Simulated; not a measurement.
# Eu4Si8, PBE: a self-consistent calculation at fixed positions

Program: an electronic-structure code (development build), plane waves with its own PAW datasets. The cell matches entry 1527357 of the Crystallography Open Database, at 1.037 times its volume per atom.

## Input

Lengths are in Å, energies in eV and positions fractional. Keys for the starting density, mixing and convergence are left out.

```yaml
crystal:
  lattice:
    - [-4.35675813, 4.35675813, 13.81732075]
    - [2.17837907, -2.17837907, 6.90866038]
    - [2.17837907, 2.17837907, -6.90866038]
  atoms:
    - { symbol: Eu, position: [0.0, 0.0, 0.0], spin: 7.0 }
    - { symbol: Eu, position: [0.5, 0.0, 0.0], spin: -7.0 }
    - { symbol: Eu, position: [0.375, 0.25, 0.5], spin: 7.0 }
    - { symbol: Eu, position: [0.875, 0.25, 0.5], spin: -7.0 }
    - { symbol: Si, position: [0.207, 0.414, 0.0] }
    - { symbol: Si, position: [0.707, 0.414, 0.0] }
    - { symbol: Si, position: [0.082, 0.664, 0.5] }
    - { symbol: Si, position: [0.582, 0.664, 0.5] }
    - { symbol: Si, position: [0.168, 0.836, 0.5] }
    - { symbol: Si, position: [0.668, 0.836, 0.5] }
    - { symbol: Si, position: [0.293, 0.586, 0.0] }
    - { symbol: Si, position: [0.793, 0.586, 0.0] }
kpoints:
  mp_grid: { grid: [2, 4, 6], shift: [0.5, 0.5, 0.5] }
magnetization:
  spin_polarized: true
scf:
  occupations: { method: fermi_dirac }
hamiltonian:
  pseudopotentials: { kind: paw }
  xc: pbe
basis:
  ecutwfc: 420
```

## Result

- Free energy: -40158.9591 eV per cell, -3346.5799 eV per atom (its zero depends on the PAW datasets)
- Energy extrapolated to zero smearing: -40158.8062 eV per cell
- Valence electrons: 100
- k-points at the start of the run: 24
- Spin: collinear
- Total spin moment of the cell: about 0.0 μB

Electrons near each atom are the smooth valence density's integral over a sphere (radii in Å: Eu 1.40, Si 1.40). The spheres may overlap, only waves up to 11 Å⁻¹ are summed, and the values aren't ionic charges. The spin moments are the program's own, from other spheres that don't overlap.

| Atom | Electrons | Spin moment, μB |
|---|---|---|
| Eu 1 | 14.80 | 6.66 |
| Eu 2 | 14.80 | -6.66 |
| Eu 3 | 14.80 | 6.66 |
| Eu 4 | 14.80 | -6.66 |
| Si 5 | 3.43 | 0.00 |
| Si 6 | 3.43 | 0.00 |
| Si 7 | 3.43 | -0.01 |
| Si 8 | 3.43 | 0.01 |
| Si 9 | 3.43 | 0.00 |
| Si 10 | 3.43 | 0.00 |
| Si 11 | 3.43 | -0.01 |
| Si 12 | 3.43 | 0.01 |

Long-wave Fourier components of the smooth valence density, as its integral over the cell times exp(-iG·r), in electrons:

| h k l | d, Å | Re | Im |
|---|---|---|---|
| 2 0 -1 | 4.155 | 17.4 | -17.4 |
| 0 1 0 | 4.155 | 17.4 | -17.4 |
| 0 1 -1 | 4.155 | 17.4 | 17.4 |
| 2 0 0 | 4.155 | 17.4 | 17.4 |
| 4 2 -2 | 3.454 | 36.4 | 0.00 |
| 2 2 -2 | 3.165 | 20.4 | -20.4 |
| 4 1 -2 | 3.165 | 20.4 | 20.4 |
| 2 2 -1 | 3.165 | 20.4 | 20.4 |
| 4 1 -1 | 3.165 | 20.4 | -20.4 |
| 2 1 -2 | 2.814 | 39.7 | 0.00 |
| 0 2 -1 | 2.814 | 39.7 | 0.00 |
| 4 0 -1 | 2.814 | 39.7 | 0.00 |
| 2 1 0 | 2.814 | 39.7 | 0.00 |
| 4 3 -3 | 2.334 | 16.1 | 16.1 |

A later search on this cell and these settings reached a state 1.7 meV per atom lower, so the state above isn't the ground state.
